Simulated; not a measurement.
# O6Rb, a composed functional: a self-consistent calculation at fixed positions

Program: an electronic-structure code (development build), plane waves with its own PAW datasets. The system is an isolated atom, molecule or cluster in a periodic box.

## Input

Lengths are in Å, energies in eV and positions fractional. Keys for the starting density, mixing and convergence are left out.

```yaml
crystal:
  lattice:
    - [13.85058, 0.0, 0.0]
    - [0.0, 13.85058, 0.0]
    - [0.0, 0.0, 13.85058]
  atoms:
    - { symbol: O, position: [0.5, 0.348289938, 0.660281334] }
    - { symbol: O, position: [0.368615215, 0.424144969, 0.339718666] }
    - { symbol: O, position: [0.368615215, 0.575855031, 0.660281334] }
    - { symbol: O, position: [0.631384785, 0.424144969, 0.339718666] }
    - { symbol: O, position: [0.631384785, 0.575855031, 0.660281334] }
    - { symbol: O, position: [0.5, 0.651710062, 0.339718666] }
    - { symbol: Rb, position: [0.5, 0.5, 0.5] }
kpoints:
  mp_grid: { grid: [1, 1, 1], shift: [0.0, 0.0, 0.0] }
magnetization:
  spin_polarized: false
scf:
  occupations: { method: gaussian, width: 0.0664 }
  lower_state_search: "off"
hamiltonian:
  pseudopotentials: { kind: paw }
  xc:
    exchange: { pbe: { weight: 1.0, kappa: 1.07, mu: 0.2236 } }
    correlation: pbe
basis:
  ecutwfc: 420
```

## Result

- Free energy: -6649.0816 eV per cell, -949.8688 eV per atom (its zero depends on the PAW datasets)
- Energy extrapolated to zero smearing: -6648.9136 eV per cell
- Valence electrons: 45
- k-points at the start of the run: 1
- Spin: not polarised

Electrons near each atom are the smooth valence density's integral over a sphere (radii in Å: O 0.95, Rb 1.40). The spheres may overlap, only waves up to 11 Å⁻¹ are summed, and the values aren't ionic charges.

| Atom | Electrons |
|---|---|
| O 1 | 5.06 |
| O 2 | 5.06 |
| O 3 | 5.06 |
| O 4 | 5.06 |
| O 5 | 5.06 |
| O 6 | 5.06 |
| Rb 7 | 7.43 |

Long-wave Fourier components of the smooth valence density, as its integral over the cell times exp(-iG·r), in electrons:

| h k l | d, Å | Re | Im |
|---|---|---|---|
| 0 0 1 | 13.851 | -27.3 | 0.00 |
| 0 1 0 | 13.851 | -36.3 | 0.00 |
| 1 0 0 | 13.851 | -36.3 | 0.00 |
| 0 1 1 | 9.794 | 21.6 | 0.00 |
| 0 1 -1 | 9.794 | 23.6 | 0.00 |
| 1 0 1 | 9.794 | 22.6 | 0.00 |
| 1 0 -1 | 9.794 | 22.6 | 0.00 |
| 1 1 0 | 9.794 | 28.8 | 0.00 |
| 1 -1 0 | 9.794 | 28.8 | 0.00 |
| 1 1 1 | 7.997 | -20.4 | 0.00 |
| 1 1 -1 | 7.997 | -16.7 | 0.00 |
| 1 -1 1 | 7.997 | -16.7 | 0.00 |
| 1 -1 -1 | 7.997 | -20.4 | 0.00 |
| 0 0 2 | 6.925 | -7.35 | 0.00 |

This state isn't known to be the ground state.
